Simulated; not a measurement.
# O6Li6Pb, r2SCAN: a self-consistent calculation at fixed positions

Program: an electronic-structure code (development build), plane waves with its own PAW datasets. The cell is a known structure type with other elements put in, at an estimated volume. It was generated, and needn't be a real material.

## Input

Lengths are in Å, energies in eV and positions fractional. Keys for the starting density, mixing and convergence are left out.

```yaml
crystal:
  lattice:
    - [3.989446, 2.303309, 2.338761]
    - [-3.989446, 2.303309, 2.338761]
    - [0.0, -4.606619, 2.338761]
  atoms:
    - { symbol: O, position: [0.9366, 0.2212, 0.3198] }
    - { symbol: O, position: [0.3198, 0.9366, 0.2212] }
    - { symbol: O, position: [0.2212, 0.3198, 0.9366] }
    - { symbol: O, position: [0.0634, 0.7788, 0.6802] }
    - { symbol: O, position: [0.6802, 0.0634, 0.7788] }
    - { symbol: O, position: [0.7788, 0.6802, 0.0634] }
    - { symbol: Li, position: [0.5912, 0.2941, 0.0876] }
    - { symbol: Li, position: [0.0876, 0.5912, 0.2941] }
    - { symbol: Li, position: [0.2941, 0.0876, 0.5912] }
    - { symbol: Li, position: [0.4088, 0.7059, 0.9124] }
    - { symbol: Li, position: [0.9124, 0.4088, 0.7059] }
    - { symbol: Li, position: [0.7059, 0.9124, 0.4088] }
    - { symbol: Pb, position: [0.0, 0.0, 0.0] }
kpoints:
  mp_grid: { grid: [4, 4, 4], shift: [0.0, 0.0, 0.0] }
magnetization:
  spin_polarized: false
scf:
  occupations: { method: fermi_dirac, width: 0.1182 }
  lower_state_search: "off"
hamiltonian:
  pseudopotentials: { kind: paw }
  xc: r2scan
basis:
  ecutwfc: 500
```

## Result

- Free energy: -16565.1894 eV per cell, -1274.2453 eV per atom (its zero depends on the PAW datasets)
- Energy extrapolated to zero smearing: -16565.0636 eV per cell
- Valence electrons: 68
- k-points at the start of the run: 14
- Spin: not polarised

Electrons near each atom are the smooth valence density's integral over a sphere (radii in Å: O 0.95, Li 1.40, Pb 1.40). The spheres may overlap, only waves up to 11 Å⁻¹ are summed, and the values aren't ionic charges.

| Atom | Electrons |
|---|---|
| O 1 | 5.75 |
| O 2 | 5.75 |
| O 3 | 5.75 |
| O 4 | 5.75 |
| O 5 | 5.75 |
| O 6 | 5.75 |
| Li 7 | 3.46 |
| Li 8 | 3.46 |
| Li 9 | 3.46 |
| Li 10 | 3.46 |
| Li 11 | 3.46 |
| Li 12 | 3.46 |
| Pb 13 | 13.43 |

Long-wave Fourier components of the smooth valence density, as its integral over the cell times exp(-iG·r), in electrons:

| h k l | d, Å | Re | Im |
|---|---|---|---|
| 0 0 1 | 4.923 | 16.9 | 0.00 |
| 0 1 0 | 4.923 | 16.9 | 0.00 |
| 1 0 0 | 4.923 | 16.9 | 0.00 |
| 0 1 -1 | 3.989 | 3.27 | 0.00 |
| 1 0 -1 | 3.989 | 3.27 | 0.00 |
| 1 -1 0 | 3.989 | 3.27 | 0.00 |
| 0 1 1 | 3.128 | 1.60 | 0.00 |
| 1 0 1 | 3.128 | 1.60 | 0.00 |
| 1 1 0 | 3.128 | 1.60 | 0.00 |
| 1 -1 1 | 3.100 | 13.4 | 0.00 |
| 1 -1 -1 | 3.100 | 13.4 | 0.00 |
| 1 1 -1 | 3.100 | 13.4 | 0.00 |
| 0 0 2 | 2.462 | -0.94 | 0.00 |
| 0 2 0 | 2.462 | -0.94 | 0.00 |

This state isn't known to be the ground state.
